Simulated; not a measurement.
# Bi2Na5, PBE: a self-consistent calculation at fixed positions

Program: an electronic-structure code (development build), plane waves with its own PAW datasets. The cell is a crystal's, with a point defect. It was generated, and needn't be a real material.

## Input

Lengths are in Å, energies in eV and positions fractional. Keys for the starting density, mixing and convergence are left out.

```yaml
crystal:
  lattice:
    - [5.479633, 0.006506, 0.007562]
    - [-2.734182, 4.771694, -0.000991]
    - [0.013401, 0.00571, 9.766525]
  atoms:
    - { symbol: Bi, position: [0.356904, 0.721502, 0.262272] }
    - { symbol: Bi, position: [0.625624, 0.356615, 0.73549] }
    - { symbol: Na, position: [0.987378, 0.973929, 0.241075] }
    - { symbol: Na, position: [0.973369, 0.983313, 0.795323] }
    - { symbol: Na, position: [0.662291, 0.290758, 0.101131] }
    - { symbol: Na, position: [0.295338, 0.600083, 0.933928] }
    - { symbol: Na, position: [0.662416, 0.319605, 0.425363] }
kpoints:
  mp_grid: { grid: [4, 4, 2], shift: [0.5, 0.0, 0.0] }
magnetization:
  spin_polarized: false
scf:
  occupations: { method: fermi_dirac }
  lower_state_search: "off"
hamiltonian:
  pseudopotentials: { kind: paw }
  xc: pbe
basis:
  ecutwfc: 420
```

## Result

- Free energy: -32226.4740 eV per cell, -4603.7820 eV per atom (its zero depends on the PAW datasets)
- Energy extrapolated to zero smearing: -32226.3882 eV per cell
- Valence electrons: 75
- k-points at the start of the run: 16
- Spin: not polarised

Electrons near each atom are the smooth valence density's integral over a sphere (radii in Å: Bi 1.40, Na 1.40). The spheres may overlap, only waves up to 11 Å⁻¹ are summed, and the values aren't ionic charges.

| Atom | Electrons |
|---|---|
| Bi 1 | 12.90 |
| Bi 2 | 12.84 |
| Na 3 | 8.30 |
| Na 4 | 8.26 |
| Na 5 | 8.24 |
| Na 6 | 8.23 |
| Na 7 | 8.22 |

Long-wave Fourier components of the smooth valence density, as its integral over the cell times exp(-iG·r), in electrons:

| h k l | d, Å | Re | Im |
|---|---|---|---|
| 0 0 1 | 9.767 | 7.63 | -5.86 |
| 0 0 2 | 4.883 | -25.1 | 7.47 |
| 0 1 0 | 4.775 | -5.42 | -5.41 |
| 1 0 0 | 4.758 | -10.3 | 6.69 |
| 1 -1 0 | 4.748 | -5.82 | -7.62 |
| 0 1 1 | 4.292 | 9.34 | -0.42 |
| 0 1 -1 | 4.288 | -11.3 | 9.33 |
| 1 0 1 | 4.282 | -4.97 | -4.70 |
| 1 -1 1 | 4.273 | 9.12 | 17.5 |
| 1 0 -1 | 4.272 | 9.07 | -8.76 |
| 1 -1 -1 | 4.267 | -8.35 | -1.40 |
| 0 1 2 | 3.416 | -18.9 | -7.64 |
| 1 0 2 | 3.413 | 1.83 | 2.22 |
| 0 1 -2 | 3.412 | -4.54 | -5.35 |

This state isn't known to be the ground state.
